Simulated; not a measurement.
# Bi8Re2Br2, a composed functional: a self-consistent calculation at fixed positions

Program: an electronic-structure code (development build), plane waves with its own PAW datasets. The cell is a known structure type with other elements put in, at an estimated volume. It was generated, and needn't be a real material.

## Input

Lengths are in Å, energies in eV and positions fractional. Keys for the starting density, mixing and convergence are left out.

```yaml
crystal:
  lattice:
    - [4.98987133, 0.0, 0.0]
    - [2.49493567, -9.69249044, 0.0]
    - [0.0, 0.0, -7.19300502]
  atoms:
    - { symbol: Bi, position: [0.188, 0.624, 0.515] }
    - { symbol: Bi, position: [0.812, 0.376, 0.015] }
    - { symbol: Bi, position: [0.812, 0.376, 0.485] }
    - { symbol: Bi, position: [0.188, 0.624, 0.985] }
    - { symbol: Re, position: [0.0839, 0.8322, 0.75] }
    - { symbol: Re, position: [0.9161, 0.1678, 0.25] }
    - { symbol: Br, position: [0.312, 0.376, 0.75] }
    - { symbol: Br, position: [0.688, 0.624, 0.25] }
    - { symbol: Bi, position: [0.591, 0.818, 0.75] }
    - { symbol: Bi, position: [0.409, 0.182, 0.25] }
    - { symbol: Bi, position: [0.0, 0.0, 0.0] }
    - { symbol: Bi, position: [0.0, 0.0, 0.5] }
kpoints:
  mp_grid: { grid: [4, 2, 3], shift: [0.0, 0.0, 0.5] }
magnetization:
  spin_polarized: false
scf:
  occupations: { method: fermi_dirac }
  lower_state_search: "off"
hamiltonian:
  pseudopotentials: { kind: paw }
  xc: { exchange: slater, correlation: lda }
basis:
  ecutwfc: 420
```

## Result

- Free energy: -123280.6343 eV per cell, -10273.3862 eV per atom (its zero depends on the PAW datasets)
- Energy extrapolated to zero smearing: -123280.4758 eV per cell
- Valence electrons: 164
- k-points at the start of the run: 12
- Spin: not polarised

Electrons near each atom are the smooth valence density's integral over a sphere (radii in Å: Bi 1.40, Re 1.40, Br 1.40). The spheres may overlap, only waves up to 11 Å⁻¹ are summed, and the values aren't ionic charges.

| Atom | Electrons |
|---|---|
| Bi 1 | 12.88 |
| Bi 2 | 12.88 |
| Bi 3 | 12.88 |
| Bi 4 | 12.88 |
| Re 5 | 14.43 |
| Re 6 | 14.43 |
| Br 7 | 6.08 |
| Br 8 | 6.08 |
| Bi 9 | 13.10 |
| Bi 10 | 13.10 |
| Bi 11 | 13.19 |
| Bi 12 | 13.19 |

Long-wave Fourier components of the smooth valence density, as its integral over the cell times exp(-iG·r), in electrons:

| h k l | d, Å | Re | Im |
|---|---|---|---|
| 0 1 0 | 9.693 | 4.51 | 0.00 |
| 0 1 1 | 5.776 | -39.9 | 0.00 |
| 0 1 -1 | 5.776 | 39.9 | 0.00 |
| 0 2 0 | 4.846 | -3.61 | 0.00 |
| 1 0 0 | 4.832 | 37.5 | 0.00 |
| 1 1 0 | 4.832 | 37.5 | 0.00 |
| 0 2 1 | 4.019 | -38.5 | 0.00 |
| 0 2 -1 | 4.019 | 38.5 | 0.00 |
| 1 0 1 | 4.011 | 11.1 | 0.00 |
| 1 0 -1 | 4.011 | -11.1 | 0.00 |
| 1 1 1 | 4.011 | -11.1 | 0.00 |
| 1 1 -1 | 4.011 | 11.1 | 0.00 |
| 1 2 0 | 3.949 | -6.50 | 0.00 |
| 1 -1 0 | 3.949 | -6.50 | 0.00 |

This state isn't known to be the ground state.
